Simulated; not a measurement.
# CuClF4Rh2LuSi2, a composed functional: a self-consistent calculation at fixed positions

Program: an electronic-structure code (development build), plane waves with its own PAW datasets. The cell is a stack of two films. It was generated, and needn't be a real material.

## Input

Lengths are in Å, energies in eV and positions fractional. Keys for the starting density, mixing and convergence are left out.

```yaml
crystal:
  lattice:
    - [5.262943, 0.00751, -0.064067]
    - [-0.007488, -5.361157, -0.046959]
    - [-0.07532, 0.055366, 6.257959]
  atoms:
    - { symbol: Cu, position: [0.964367, 0.84573, 0.263644] }
    - { symbol: Cl, position: [0.469019, 0.342018, 0.269478] }
    - { symbol: F, position: [0.469984, 0.600544, 0.408239] }
    - { symbol: F, position: [0.207082, 0.341086, 0.127502] }
    - { symbol: F, position: [0.467309, 0.097106, 0.404431] }
    - { symbol: F, position: [0.718085, 0.3564, 0.133983] }
    - { symbol: Rh, position: [0.562442, 0.436782, 0.744224] }
    - { symbol: Rh, position: [0.558178, 0.942232, 0.739729] }
    - { symbol: Lu, position: [0.058471, 0.188865, 0.738464] }
    - { symbol: Si, position: [0.27254, 0.687638, 0.628444] }
    - { symbol: Si, position: [0.853468, 0.690316, 0.859966] }
kpoints:
  mp_grid: { grid: [4, 4, 3], shift: [0.5, 0.0, 0.0] }
magnetization:
  spin_polarized: false
scf:
  occupations: { method: fermi_dirac }
  lower_state_search: "off"
hamiltonian:
  pseudopotentials: { kind: paw }
  xc: { exchange: rpw86, correlation: vwn5 }
basis:
  ecutwfc: 420
```

## Result

- Free energy: -40282.8484 eV per cell, -3662.0771 eV per atom (its zero depends on the PAW datasets)
- Energy extrapolated to zero smearing: -40282.7247 eV per cell
- Valence electrons: 121
- k-points at the start of the run: 24
- Spin: not polarised

Electrons near each atom are the smooth valence density's integral over a sphere (radii in Å: Cu 1.40, Cl 1.28, F 0.96, Rh 1.40, Lu 1.40, Si 1.40). The spheres may overlap, only waves up to 11 Å⁻¹ are summed, and the values aren't ionic charges.

| Atom | Electrons |
|---|---|
| Cu 1 | 18.14 |
| Cl 2 | 8.66 |
| F 3 | 6.96 |
| F 4 | 6.83 |
| F 5 | 6.87 |
| F 6 | 6.83 |
| Rh 7 | 16.75 |
| Rh 8 | 16.71 |
| Lu 9 | 22.85 |
| Si 10 | 4.50 |
| Si 11 | 3.92 |

Long-wave Fourier components of the smooth valence density, as its integral over the cell times exp(-iG·r), in electrons:

| h k l | d, Å | Re | Im |
|---|---|---|---|
| 0 0 1 | 6.256 | -7.40 | 16.9 |
| 0 1 0 | 5.361 | 5.80 | -15.9 |
| 1 0 0 | 5.262 | -6.12 | 2.94 |
| 0 1 -1 | 4.106 | -24.5 | -11.1 |
| 1 0 -1 | 4.076 | 10.9 | 14.4 |
| 0 1 1 | 4.035 | 12.2 | -1.85 |
| 1 0 1 | 3.979 | 9.32 | -6.42 |
| 1 -1 0 | 3.761 | 26.6 | -1.09 |
| 1 1 0 | 3.749 | 7.21 | -0.56 |
| 1 1 -1 | 3.259 | -36.4 | 5.67 |
| 1 -1 -1 | 3.230 | 24.6 | 0.91 |
| 1 -1 1 | 3.216 | -25.6 | -2.92 |
| 1 1 1 | 3.175 | 31.1 | -6.84 |
| 0 0 2 | 3.128 | -54.8 | -2.37 |

This state isn't known to be the ground state.
